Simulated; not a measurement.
# Co4Si2N8, r2SCAN: a self-consistent calculation at fixed positions

Program: an electronic-structure code (development build), plane waves with its own PAW datasets. The cell is a known structure type with other elements put in, at an estimated volume. It was generated, and needn't be a real material.

## Input

Lengths are in Å, energies in eV and positions fractional. Keys for the starting density, mixing and convergence are left out.

```yaml
crystal:
  lattice:
    - [0.0, 4.19387046, 4.19387046]
    - [4.19387046, 0.0, 4.19387046]
    - [4.19387046, 4.19387046, 0.0]
  atoms:
    - { symbol: Co, position: [0.5, 0.5, 0.5] }
    - { symbol: Co, position: [0.0, 0.5, 0.5] }
    - { symbol: Co, position: [0.5, 0.5, 0.0] }
    - { symbol: Co, position: [0.5, 0.0, 0.5] }
    - { symbol: Si, position: [0.125, 0.125, 0.125] }
    - { symbol: Si, position: [0.875, 0.875, 0.875] }
    - { symbol: "N", position: [0.2409, 0.2409, 0.2409] }
    - { symbol: "N", position: [0.2227, 0.7591, 0.7591] }
    - { symbol: "N", position: [0.2409, 0.2409, 0.7773] }
    - { symbol: "N", position: [0.7591, 0.2227, 0.7591] }
    - { symbol: "N", position: [0.7773, 0.2409, 0.2409] }
    - { symbol: "N", position: [0.7591, 0.7591, 0.7591] }
    - { symbol: "N", position: [0.2409, 0.7773, 0.2409] }
    - { symbol: "N", position: [0.7591, 0.7591, 0.2227] }
kpoints:
  mp_grid: { grid: [4, 4, 4], shift: [0.0, 0.0, 0.0] }
magnetization:
  spin_polarized: false
scf:
  occupations: { method: gaussian, width: 0.0163 }
  lower_state_search: "off"
hamiltonian:
  pseudopotentials: { kind: paw }
  xc: r2scan
basis:
  ecutwfc: 500
```

## Result

- Free energy: -24876.1147 eV per cell, -1776.8653 eV per atom (its zero depends on the PAW datasets)
- Energy extrapolated to zero smearing: -24876.1128 eV per cell
- Valence electrons: 116
- k-points at the start of the run: 8
- Spin: not polarised

Electrons near each atom are the smooth valence density's integral over a sphere (radii in Å: Co 1.39, Si 1.40, N 1.02). The spheres may overlap, only waves up to 11 Å⁻¹ are summed, and the values aren't ionic charges.

| Atom | Electrons |
|---|---|
| Co 1 | 16.46 |
| Co 2 | 16.46 |
| Co 3 | 16.46 |
| Co 4 | 16.46 |
| Si 5 | 6.09 |
| Si 6 | 6.09 |
| N 7 | 4.86 |
| N 8 | 4.86 |
| N 9 | 4.86 |
| N 10 | 4.86 |
| N 11 | 4.86 |
| N 12 | 4.86 |
| N 13 | 4.86 |
| N 14 | 4.86 |

Long-wave Fourier components of the smooth valence density, as its integral over the cell times exp(-iG·r), in electrons:

| h k l | d, Å | Re | Im |
|---|---|---|---|
| 0 0 1 | 4.843 | -23.4 | 0.00 |
| 0 1 0 | 4.843 | -23.4 | 0.00 |
| 1 0 0 | 4.843 | -23.4 | 0.00 |
| 1 1 1 | 4.843 | 23.4 | 0.00 |
| 0 1 -1 | 2.966 | 2.18 | 0.00 |
| 1 0 -1 | 2.966 | 2.18 | 0.00 |
| 1 1 2 | 2.966 | -2.18 | 0.00 |
| 1 2 1 | 2.966 | -2.18 | 0.00 |
| 1 -1 0 | 2.966 | 2.18 | 0.00 |
| 2 1 1 | 2.966 | -2.18 | 0.00 |
| 1 1 -1 | 2.529 | 24.1 | 0.00 |
| 1 2 0 | 2.529 | -24.1 | 0.00 |
| 2 1 0 | 2.529 | -24.1 | 0.00 |
| 2 2 1 | 2.529 | -24.1 | 0.00 |

This state isn't known to be the ground state.
